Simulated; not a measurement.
# Os2H, PBE with spin-orbit coupling: a self-consistent calculation at fixed positions

Program: an electronic-structure code (development build), plane waves with its own PAW datasets. The cell is a known structure type with other elements put in, then strained and with its atoms displaced. It was generated, and needn't be a real material.

## Input

Lengths are in Å, energies in eV and positions fractional. Keys for the starting density, mixing and convergence are left out.

```yaml
crystal:
  lattice:
    - [2.813276, 0.033821, -0.057235]
    - [-1.377348, 2.399197, 0.010276]
    - [-0.093168, -0.034475, 4.706747]
  atoms:
    - { symbol: Os, position: [0.607863, 0.274335, 0.797998], spin: 2, spin_axis: [-0.01979, -0.00732, 0.99978] }
    - { symbol: Os, position: [0.321634, 0.607132, 0.290796], spin: 2, spin_axis: [-0.01979, -0.00732, 0.99978] }
    - { symbol: H, position: [0.000422, 0.967937, 0.023737] }
kpoints:
  mp_grid: { grid: [7, 7, 4], shift: [0.5, 0.5, 0.5] }
magnetization:
  noncollinear: true
  spin_orbit: true
scf:
  occupations: { method: fermi_dirac }
hamiltonian:
  pseudopotentials: { kind: paw_fr }
  xc: pbe
basis:
  ecutwfc: 420
```

## Result

- Free energy: -22842.2739 eV per cell, -7614.0913 eV per atom (its zero depends on the PAW datasets)
- Energy extrapolated to zero smearing: -22842.2438 eV per cell
- Valence electrons: 33
- k-points at the start of the run: 196
- Spin: spinor wavefunctions, with every site's spin moment under 0.01 μB

Electrons near each atom are the smooth valence density's integral over a sphere (radii in Å: Os 1.40, H 0.66). The spheres may overlap, only waves up to 11 Å⁻¹ are summed, and the values aren't ionic charges.

| Atom | Electrons |
|---|---|
| Os 1 | 15.02 |
| Os 2 | 14.95 |
| H 3 | 0.73 |

Long-wave Fourier components of the smooth valence density, as its integral over the cell times exp(-iG·r), in electrons:

| h k l | d, Å | Re | Im |
|---|---|---|---|
| 0 0 1 | 4.704 | 1.31 | -0.27 |
| 1 0 0 | 2.455 | -8.10 | -1.94 |
| 0 1 0 | 2.415 | -5.97 | -2.44 |
| 1 -1 0 | 2.405 | -4.47 | 0.65 |
| 0 0 2 | 2.352 | -10.8 | 6.90 |
| 1 0 -1 | 2.215 | 8.56 | 4.52 |
| 1 -1 -1 | 2.165 | -10.5 | -1.43 |
| 0 1 -1 | 2.161 | -7.69 | -6.03 |
| 1 0 1 | 2.140 | -8.67 | 0.45 |
| 0 1 1 | 2.136 | 10.1 | 0.92 |
| 1 -1 1 | 2.118 | 9.79 | -4.46 |
| 1 0 -2 | 1.735 | 3.82 | 3.57 |
| 1 -1 -2 | 1.705 | 2.42 | 0.93 |
| 0 1 -2 | 1.697 | 2.21 | 2.75 |

This state isn't known to be the ground state.
